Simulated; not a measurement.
# BSe4Cu2Zn, r2SCAN: a self-consistent calculation at fixed positions

Program: an electronic-structure code (development build), plane waves with its own PAW datasets. The cell is a crystal's, with a point defect. It was generated, and needn't be a real material.

## Input

Lengths are in Å, energies in eV and positions fractional. Keys for the starting density, mixing and convergence are left out.

```yaml
crystal:
  lattice:
    - [-0.040346, 5.474516, 0.000763]
    - [5.485358, -0.040346, -0.013489]
    - [2.735949, 2.716325, -5.514257]
  atoms:
    - { symbol: B, position: [0.518285, 0.456904, 0.015406] }
    - { symbol: Se, position: [0.625146, 0.626488, 0.244874] }
    - { symbol: Se, position: [0.392968, 0.895091, 0.731688] }
    - { symbol: Cu, position: [0.13821, 0.092001, 0.25585] }
    - { symbol: Se, position: [0.874917, 0.355717, 0.751488] }
    - { symbol: Cu, position: [0.72764, 0.241694, 0.511781] }
    - { symbol: Se, position: [0.245394, 0.730424, 0.504979] }
    - { symbol: Zn, position: [0.006965, 0.994638, 0.020483] }
kpoints:
  mp_grid: { grid: [4, 4, 3], shift: [0.0, 0.5, 0.5] }
magnetization:
  spin_polarized: false
scf:
  occupations: { method: gaussian, width: 0.0261 }
  lower_state_search: "off"
hamiltonian:
  pseudopotentials: { kind: paw }
  xc: r2scan
basis:
  ecutwfc: 500
```

## Result

- Free energy: -38652.6782 eV per cell, -4831.5848 eV per atom (its zero depends on the PAW datasets)
- Energy extrapolated to zero smearing: -38652.6770 eV per cell
- Valence electrons: 117
- k-points at the start of the run: 24
- Spin: not polarised

Electrons near each atom are the smooth valence density's integral over a sphere (radii in Å: B 1.15, Se 1.40, Cu 1.40, Zn 1.40). The spheres may overlap, only waves up to 11 Å⁻¹ are summed, and the values aren't ionic charges.

| Atom | Electrons |
|---|---|
| B 1 | 2.21 |
| Se 2 | 15.17 |
| Se 3 | 15.22 |
| Cu 4 | 18.65 |
| Se 5 | 15.19 |
| Cu 6 | 18.83 |
| Se 7 | 15.24 |
| Zn 8 | 11.50 |

Long-wave Fourier components of the smooth valence density, as its integral over the cell times exp(-iG·r), in electrons:

| h k l | d, Å | Re | Im |
|---|---|---|---|
| 0 0 1 | 5.508 | -20.1 | -3.37 |
| 0 1 1 | 4.920 | 10.3 | -0.66 |
| 1 0 0 | 4.903 | 6.48 | 0.83 |
| 1 0 1 | 4.902 | 5.21 | -5.46 |
| 0 1 0 | 4.900 | 14.6 | -5.84 |
| 1 -1 0 | 3.903 | -14.2 | -4.81 |
| 1 1 1 | 3.846 | -20.7 | -6.42 |
| 1 -1 -1 | 3.190 | 42.4 | 50.1 |
| 1 -1 1 | 3.179 | 31.3 | -51.2 |
| 1 1 2 | 3.158 | 33.2 | 47.8 |
| 1 1 0 | 3.149 | 35.9 | -43.1 |
| 0 1 2 | 3.058 | 1.37 | -4.17 |
| 1 0 -1 | 3.050 | 14.6 | 1.23 |
| 1 0 2 | 3.049 | 5.15 | 7.25 |

This state isn't known to be the ground state.
